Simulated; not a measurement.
# H2Y2C, r2SCAN: a self-consistent calculation at fixed positions

Program: an electronic-structure code (development build), plane waves with its own PAW datasets. The cell is strained, with displaced atoms. It was generated, and needn't be a real material.

## Input

Lengths are in Å, energies in eV and positions fractional. Keys for the starting density, mixing and convergence are left out.

```yaml
crystal:
  lattice:
    - [1.931394, 3.321507, 0.020026]
    - [-1.855546, 3.277716, -0.018921]
    - [0.063897, 0.001047, 6.154843]
  atoms:
    - { symbol: H, position: [0.355993, 0.337113, 0.60151] }
    - { symbol: H, position: [0.603215, 0.713611, 0.365015] }
    - { symbol: "Y", position: [0.3264, 0.31694, 0.209004] }
    - { symbol: "Y", position: [0.740074, 0.625874, 0.808971] }
    - { symbol: C, position: [0.077954, 0.945786, 0.996953] }
kpoints:
  mp_grid: { grid: [5, 6, 3], shift: [0.0, 0.0, 0.5] }
magnetization:
  spin_polarized: false
scf:
  occupations: { method: fermi_dirac, width: 0.0147 }
  lower_state_search: "off"
hamiltonian:
  pseudopotentials: { kind: paw }
  xc: r2scan
basis:
  ecutwfc: 500
```

## Result

- Free energy: -8005.6507 eV per cell, -1601.1301 eV per atom (its zero depends on the PAW datasets)
- Energy extrapolated to zero smearing: -8005.6507 eV per cell
- Valence electrons: 28
- k-points at the start of the run: 46
- Spin: not polarised

Electrons near each atom are the smooth valence density's integral over a sphere (radii in Å: H 0.66, Y 1.40, C 1.06). The spheres may overlap, only waves up to 11 Å⁻¹ are summed, and the values aren't ionic charges.

| Atom | Electrons |
|---|---|
| H 1 | 0.65 |
| H 2 | 0.66 |
| Y 3 | 8.88 |
| Y 4 | 8.87 |
| C 5 | 3.73 |

Long-wave Fourier components of the smooth valence density, as its integral over the cell times exp(-iG·r), in electrons:

| h k l | d, Å | Re | Im |
|---|---|---|---|
| 0 0 1 | 6.154 | 7.83 | -0.39 |
| 1 0 0 | 3.317 | -1.79 | -0.91 |
| 1 1 0 | 3.299 | -5.33 | -0.18 |
| 0 1 0 | 3.251 | -4.38 | -0.10 |
| 0 0 2 | 3.077 | -5.96 | 1.12 |
| 1 0 1 | 2.942 | -6.13 | 1.96 |
| 1 1 -1 | 2.908 | -5.57 | -0.88 |
| 1 1 1 | 2.908 | 7.23 | -0.81 |
| 1 0 -1 | 2.898 | 10.5 | -2.53 |
| 0 1 -1 | 2.896 | 7.76 | 2.34 |
| 0 1 1 | 2.854 | -5.81 | -0.40 |
| 1 0 2 | 2.276 | -1.86 | -0.23 |
| 0 1 -2 | 2.255 | 8.91 | 2.03 |
| 1 1 -2 | 2.250 | 0.96 | 0.06 |

This state isn't known to be the ground state.
